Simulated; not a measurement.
# CuAu2Pr2Br2, PBE: a self-consistent calculation at fixed positions

Program: an electronic-structure code (development build), plane waves with its own PAW datasets. The cell is a known structure type with other elements put in, at an estimated volume. It was generated, and needn't be a real material.

## Input

Lengths are in Å, energies in eV and positions fractional. Keys for the starting density, mixing and convergence are left out.

```yaml
crystal:
  lattice:
    - [0.0, 4.194631, 0.0]
    - [4.194631, 0.0, 0.0]
    - [2.097316, 2.097316, -9.344014]
  atoms:
    - { symbol: Cu, position: [0.0, 0.0, 0.0] }
    - { symbol: Au, position: [0.5, 0.0, 0.0] }
    - { symbol: Au, position: [0.0, 0.5, 0.0] }
    - { symbol: Pr, position: [0.4097, 0.4097, 0.1806] }
    - { symbol: Pr, position: [0.5903, 0.5903, 0.8194] }
    - { symbol: Br, position: [0.1707, 0.1707, 0.6586] }
    - { symbol: Br, position: [0.8293, 0.8293, 0.3414] }
kpoints:
  mp_grid: { grid: [5, 5, 2], shift: [0.0, 0.0, 0.0] }
magnetization:
  spin_polarized: false
scf:
  occupations: { method: cold, width: 0.112 }
  lower_state_search: "off"
hamiltonian:
  pseudopotentials: { kind: paw }
  xc: pbe
basis:
  ecutwfc: 420
```

## Result

- Free energy: -52355.9097 eV per cell, -7479.4157 eV per atom (its zero depends on the PAW datasets)
- Energy extrapolated to zero smearing: -52355.8821 eV per cell
- Valence electrons: 97
- k-points at the start of the run: 18
- Spin: not polarised

Electrons near each atom are the smooth valence density's integral over a sphere (radii in Å: Cu 1.40, Au 1.40, Pr 1.40, Br 1.40). The spheres may overlap, only waves up to 11 Å⁻¹ are summed, and the values aren't ionic charges.

| Atom | Electrons |
|---|---|
| Cu 1 | 20.93 |
| Au 2 | 18.88 |
| Au 3 | 18.88 |
| Pr 4 | 10.67 |
| Pr 5 | 10.67 |
| Br 6 | 6.06 |
| Br 7 | 6.06 |

Long-wave Fourier components of the smooth valence density, as its integral over the cell times exp(-iG·r), in electrons:

| h k l | d, Å | Re | Im |
|---|---|---|---|
| 0 0 1 | 9.344 | 57.3 | 0.00 |
| 0 0 2 | 4.672 | 32.5 | 0.00 |
| 0 1 1 | 4.093 | 7.06 | 0.00 |
| 1 0 1 | 4.093 | 7.06 | 0.00 |
| 0 1 0 | 4.093 | 7.06 | 0.00 |
| 1 0 0 | 4.093 | 7.06 | 0.00 |
| 0 1 2 | 3.479 | 9.71 | 0.00 |
| 1 0 2 | 3.479 | 9.71 | 0.00 |
| 0 1 -1 | 3.479 | 9.71 | 0.00 |
| 1 0 -1 | 3.479 | 9.71 | 0.00 |
| 0 0 3 | 3.115 | 33.3 | 0.00 |
| 1 1 1 | 2.966 | 8.01 | 0.00 |
| 1 -1 0 | 2.966 | 8.01 | 0.00 |
| 1 -1 1 | 2.827 | -6.21 | 0.00 |

This state isn't known to be the ground state.
